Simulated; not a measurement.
# MgN2Be2GdAs, r2SCAN: a self-consistent calculation at fixed positions

Program: an electronic-structure code (development build), plane waves with its own PAW datasets. The cell is a stack of two films. It was generated, and needn't be a real material.

## Input

Lengths are in Å, energies in eV and positions fractional. Keys for the starting density, mixing and convergence are left out.

```yaml
crystal:
  lattice:
    - [3.499322, -0.047957, 0.095789]
    - [1.708127, 2.928216, 0.078582]
    - [0.223036, 0.082508, 8.182285]
  atoms:
    - { symbol: Mg, position: [0.988107, 0.188377, 0.234267] }
    - { symbol: "N", position: [0.328246, 0.461843, 0.338282] }
    - { symbol: "N", position: [0.706035, 0.937455, 0.081295] }
    - { symbol: Be, position: [0.319596, 0.536768, 0.065944] }
    - { symbol: Be, position: [0.752191, 0.79008, 0.346957] }
    - { symbol: Gd, position: [0.484403, 0.717044, 0.600799] }
    - { symbol: As, position: [0.156353, 0.377418, 0.805432] }
kpoints:
  mp_grid: { grid: [6, 6, 3], shift: [0.5, 0.5, 0.5] }
magnetization:
  spin_polarized: false
scf:
  occupations: { method: fermi_dirac, width: 0.1237 }
  lower_state_search: standard
hamiltonian:
  pseudopotentials: { kind: paw }
  xc: r2scan
basis:
  ecutwfc: 500
```

## Result

- Free energy: -17083.6790 eV per cell, -2440.5256 eV per atom (its zero depends on the PAW datasets)
- Energy extrapolated to zero smearing: -17083.5927 eV per cell
- Valence electrons: 57
- k-points at the start of the run: 54
- Spin: not polarised

Electrons near each atom are the smooth valence density's integral over a sphere (radii in Å: Mg 1.40, N 1.02, Be 1.31, Gd 1.40, As 1.40). The spheres may overlap, only waves up to 11 Å⁻¹ are summed, and the values aren't ionic charges.

| Atom | Electrons |
|---|---|
| Mg 1 | 9.89 |
| N 2 | 4.93 |
| N 3 | 4.84 |
| Be 4 | 2.25 |
| Be 5 | 2.71 |
| Gd 6 | 16.33 |
| As 7 | 14.32 |

Long-wave Fourier components of the smooth valence density, as its integral over the cell times exp(-iG·r), in electrons:

| h k l | d, Å | Re | Im |
|---|---|---|---|
| 0 0 1 | 8.172 | -5.27 | 5.33 |
| 0 0 2 | 4.086 | -12.6 | -6.08 |
| 1 0 0 | 3.045 | -0.71 | -8.57 |
| 1 1 0 | 2.970 | -5.12 | -7.49 |
| 0 1 0 | 2.951 | -7.17 | -2.14 |
| 1 0 1 | 2.889 | 18.8 | -4.05 |
| 1 1 1 | 2.844 | -5.18 | -0.96 |
| 1 0 -1 | 2.820 | 2.41 | 7.71 |
| 0 1 1 | 2.795 | -1.86 | -18.5 |
| 0 1 -1 | 2.756 | 8.83 | -0.41 |
| 1 1 -1 | 2.741 | -8.50 | 17.8 |
| 0 0 3 | 2.724 | -3.22 | 6.95 |
| 1 0 2 | 2.486 | -4.48 | 16.9 |
| 1 1 2 | 2.471 | -7.29 | -4.92 |

This state isn't known to be the ground state.
